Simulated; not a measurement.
# Rh3Pa, a composed functional: a self-consistent calculation at fixed positions

Program: an electronic-structure code (development build), plane waves with its own PAW datasets. The cell matches entry 1523566 of the Crystallography Open Database, at 1.027 times its volume per atom.

## Input

Lengths are in Å, energies in eV and positions fractional. Keys for the starting density, mixing and convergence are left out.

```yaml
crystal:
  lattice:
    - [4.07319, 0.0, 0.0]
    - [0.0, 4.07319, 0.0]
    - [0.0, 0.0, 4.07319]
  atoms:
    - { symbol: Rh, position: [0.0, 0.5, 0.5] }
    - { symbol: Rh, position: [0.5, 0.0, 0.5] }
    - { symbol: Rh, position: [0.5, 0.5, 0.0] }
    - { symbol: Pa, position: [0.0, 0.0, 0.0] }
kpoints:
  mp_grid: { grid: [3, 3, 3], shift: [0, 0, 0] }
magnetization:
  spin_polarized: false
scf:
  occupations: { method: cold, width: 0.0103 }
hamiltonian:
  pseudopotentials: { kind: paw }
  xc:
    exchange: pbe
    correlation: pbe
    exx: [{ coeff: 0.239, omega: 0.917 }, { coeff: 0.049 }]
basis:
  ecutwfc: 420
```

## Result

The hybrid ran on the mesh above. Its free energy and density were then corrected to a 5×5×5 mesh, by adding the change that a PBE run showed between the two meshes.

- Free energy: -32866.2016 eV per cell, -8216.5504 eV per atom (its zero depends on the PAW datasets)
- Valence electrons: 64
- k-points at the start of the run: 4
- Spin: not polarised

Electrons near each atom are the smooth valence density's integral over a sphere (radii in Å: Rh 1.40, Pa 1.40). The spheres may overlap, only waves up to 11 Å⁻¹ are summed, and the values aren't ionic charges.

| Atom | Electrons |
|---|---|
| Rh 1 | 16.38 |
| Rh 2 | 16.38 |
| Rh 3 | 16.38 |
| Pa 4 | 9.81 |

Long-wave Fourier components of the smooth valence density, as its integral over the cell times exp(-iG·r), in electrons:

| h k l | d, Å | Re | Im |
|---|---|---|---|
| 0 0 1 | 4.073 | -5.93 | 0.00 |
| 0 1 0 | 4.073 | -5.93 | 0.00 |
| 1 0 0 | 4.073 | -5.93 | 0.00 |
| 0 1 1 | 2.880 | -6.10 | 0.00 |
| 0 1 -1 | 2.880 | -6.10 | 0.00 |
| 1 0 1 | 2.880 | -6.10 | 0.00 |
| 1 0 -1 | 2.880 | -6.10 | 0.00 |
| 1 1 0 | 2.880 | -6.10 | 0.00 |
| 1 -1 0 | 2.880 | -6.10 | 0.00 |
| 1 1 1 | 2.352 | 27.6 | 0.00 |
| 1 1 -1 | 2.352 | 27.6 | 0.00 |
| 1 -1 1 | 2.352 | 27.6 | 0.00 |
| 1 -1 -1 | 2.352 | 27.6 | 0.00 |
| 0 0 2 | 2.037 | 22.2 | 0.00 |

This state isn't known to be the ground state.
